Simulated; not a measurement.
# Lu7Te2Pd2, a composed functional: a self-consistent calculation at fixed positions

Program: an electronic-structure code (development build), plane waves with its own PAW datasets. The cell is strained, with displaced atoms. It was generated, and needn't be a real material.

## Input

Lengths are in Å, energies in eV and positions fractional. Keys for the starting density, mixing and convergence are left out.

```yaml
crystal:
  lattice:
    - [-2.098567, 7.575093, 4.68781]
    - [3.948757, -0.053159, -0.016642]
    - [1.890672, 7.658273, -4.907002]
  atoms:
    - { symbol: Lu, position: [0.004272, 0.995232, 0.995002] }
    - { symbol: Te, position: [0.262991, 0.764599, 0.733843] }
    - { symbol: Lu, position: [0.900077, 0.257564, 0.383038] }
    - { symbol: Lu, position: [0.629301, 0.255352, 0.09] }
    - { symbol: Pd, position: [0.699159, 0.934048, 0.82959] }
    - { symbol: Pd, position: [0.168877, 0.925568, 0.308849] }
    - { symbol: Lu, position: [0.315427, 0.633765, 0.053045] }
    - { symbol: Lu, position: [0.949993, 0.634701, 0.689327] }
    - { symbol: Lu, position: [0.288381, 0.416587, 0.452111] }
    - { symbol: Lu, position: [0.552063, 0.421024, 0.709382] }
    - { symbol: Te, position: [0.662531, 0.666864, 0.34213] }
kpoints:
  mp_grid: { grid: [3, 5, 3], shift: [0.5, 0.0, 0.5] }
magnetization:
  spin_polarized: false
scf:
  occupations: { method: fermi_dirac }
  lower_state_search: "off"
hamiltonian:
  pseudopotentials: { kind: paw }
  xc:
    exchange: { pbe: { weight: 1.0, kappa: 0.6, mu: 0.153 } }
    correlation: { pbe: { weight: 1.0, beta: 0.0873 } }
basis:
  ecutwfc: 420
```

## Result

- Free energy: -130027.1311 eV per cell, -11820.6483 eV per atom (its zero depends on the PAW datasets)
- Energy extrapolated to zero smearing: -130026.9864 eV per cell
- Valence electrons: 243
- k-points at the start of the run: 23
- Spin: not polarised

Electrons near each atom are the smooth valence density's integral over a sphere (radii in Å: Lu 1.40, Te 1.40, Pd 1.40). The spheres may overlap, only waves up to 11 Å⁻¹ are summed, and the values aren't ionic charges.

| Atom | Electrons |
|---|---|
| Lu 1 | 22.71 |
| Te 2 | 14.24 |
| Lu 3 | 22.79 |
| Lu 4 | 22.76 |
| Pd 5 | 17.34 |
| Pd 6 | 17.32 |
| Lu 7 | 22.81 |
| Lu 8 | 22.86 |
| Lu 9 | 22.85 |
| Lu 10 | 22.84 |
| Te 11 | 14.26 |

Long-wave Fourier components of the smooth valence density, as its integral over the cell times exp(-iG·r), in electrons:

| h k l | d, Å | Re | Im |
|---|---|---|---|
| 0 0 1 | 8.213 | 3.46 | 3.67 |
| 1 0 0 | 8.002 | 5.53 | -0.12 |
| 1 0 1 | 7.612 | -23.9 | 1.48 |
| 1 0 -1 | 4.787 | 1.17 | 13.3 |
| 1 0 2 | 4.538 | 2.88 | -0.74 |
| 2 0 1 | 4.431 | 5.78 | 4.65 |
| 0 0 2 | 4.106 | -3.60 | 8.35 |
| 2 0 0 | 4.001 | -9.69 | -7.44 |
| 1 -1 0 | 3.847 | 6.24 | -0.02 |
| 2 0 2 | 3.806 | -11.4 | 0.15 |
| 0 1 1 | 3.796 | 8.71 | 0.04 |
| 1 -1 -1 | 3.661 | -26.8 | 0.34 |
| 0 1 0 | 3.638 | -21.2 | 4.11 |
| 1 -1 1 | 3.329 | 9.79 | 1.41 |

This state isn't known to be the ground state.
